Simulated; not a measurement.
# Y2Al2Cl6, PBE: a self-consistent calculation at fixed positions

Program: an electronic-structure code (development build), plane waves with its own PAW datasets. The cell is a known structure type with other elements put in, at an estimated volume. It was generated, and needn't be a real material.

## Input

Lengths are in Å, energies in eV and positions fractional. Keys for the starting density, mixing and convergence are left out.

```yaml
crystal:
  lattice:
    - [2.294187, 3.973644, 0.0]
    - [-2.294187, 3.973644, 0.0]
    - [0.0, 0.0, 13.116763]
  atoms:
    - { symbol: "Y", position: [0.0, 0.0, 0.0] }
    - { symbol: "Y", position: [0.0, 0.0, 0.5] }
    - { symbol: Al, position: [0.3333, 0.3334, 0.25] }
    - { symbol: Al, position: [0.6666, 0.6667, 0.75] }
    - { symbol: Cl, position: [0.0, 0.0, 0.25] }
    - { symbol: Cl, position: [0.0, 0.0, 0.75] }
    - { symbol: Cl, position: [0.3333, 0.3334, 0.077] }
    - { symbol: Cl, position: [0.6666, 0.6667, 0.577] }
    - { symbol: Cl, position: [0.3333, 0.3334, 0.423] }
    - { symbol: Cl, position: [0.6667, 0.6667, 0.923] }
kpoints:
  mp_grid: { grid: [5, 5, 2], shift: [0.0, 0.0, 0.5] }
magnetization:
  spin_polarized: false
scf:
  occupations: { method: fermi_dirac }
  lower_state_search: "off"
hamiltonian:
  pseudopotentials: { kind: paw }
  xc: pbe
basis:
  ecutwfc: 420
```

## Result

- Free energy: -15257.1528 eV per cell, -1525.7153 eV per atom (its zero depends on the PAW datasets)
- Energy extrapolated to zero smearing: -15257.0076 eV per cell
- Valence electrons: 70
- k-points at the start of the run: 25
- Spin: not polarised

Electrons near each atom are the smooth valence density's integral over a sphere (radii in Å: Y 1.40, Al 1.40, Cl 1.28). The spheres may overlap, only waves up to 11 Å⁻¹ are summed, and the values aren't ionic charges.

| Atom | Electrons |
|---|---|
| Y 1 | 8.86 |
| Y 2 | 8.86 |
| Al 3 | 2.16 |
| Al 4 | 2.16 |
| Cl 5 | 6.21 |
| Cl 6 | 6.21 |
| Cl 7 | 6.35 |
| Cl 8 | 6.35 |
| Cl 9 | 6.35 |
| Cl 10 | 6.35 |

Long-wave Fourier components of the smooth valence density, as its integral over the cell times exp(-iG·r), in electrons:

| h k l | d, Å | Re | Im |
|---|---|---|---|
| 0 0 2 | 6.558 | 15.4 | 0.00 |
| 0 1 0 | 3.974 | 12.4 | 0.00 |
| 1 0 0 | 3.974 | 12.4 | 0.00 |
| 1 1 0 | 3.974 | 12.4 | 0.00 |
| 0 1 1 | 3.803 | -9.00 | 0.00 |
| 0 1 -1 | 3.803 | 9.00 | 0.00 |
| 1 0 1 | 3.803 | -9.00 | 0.00 |
| 1 0 -1 | 3.803 | 9.01 | 0.00 |
| 1 1 1 | 3.803 | 9.00 | 0.00 |
| 1 1 -1 | 3.803 | -9.01 | 0.00 |
| 0 1 2 | 3.398 | -0.08 | 0.00 |
| 0 1 -2 | 3.398 | -0.08 | 0.00 |
| 1 0 2 | 3.398 | -0.08 | 0.00 |
| 1 0 -2 | 3.398 | -0.08 | 0.00 |

This state isn't known to be the ground state.
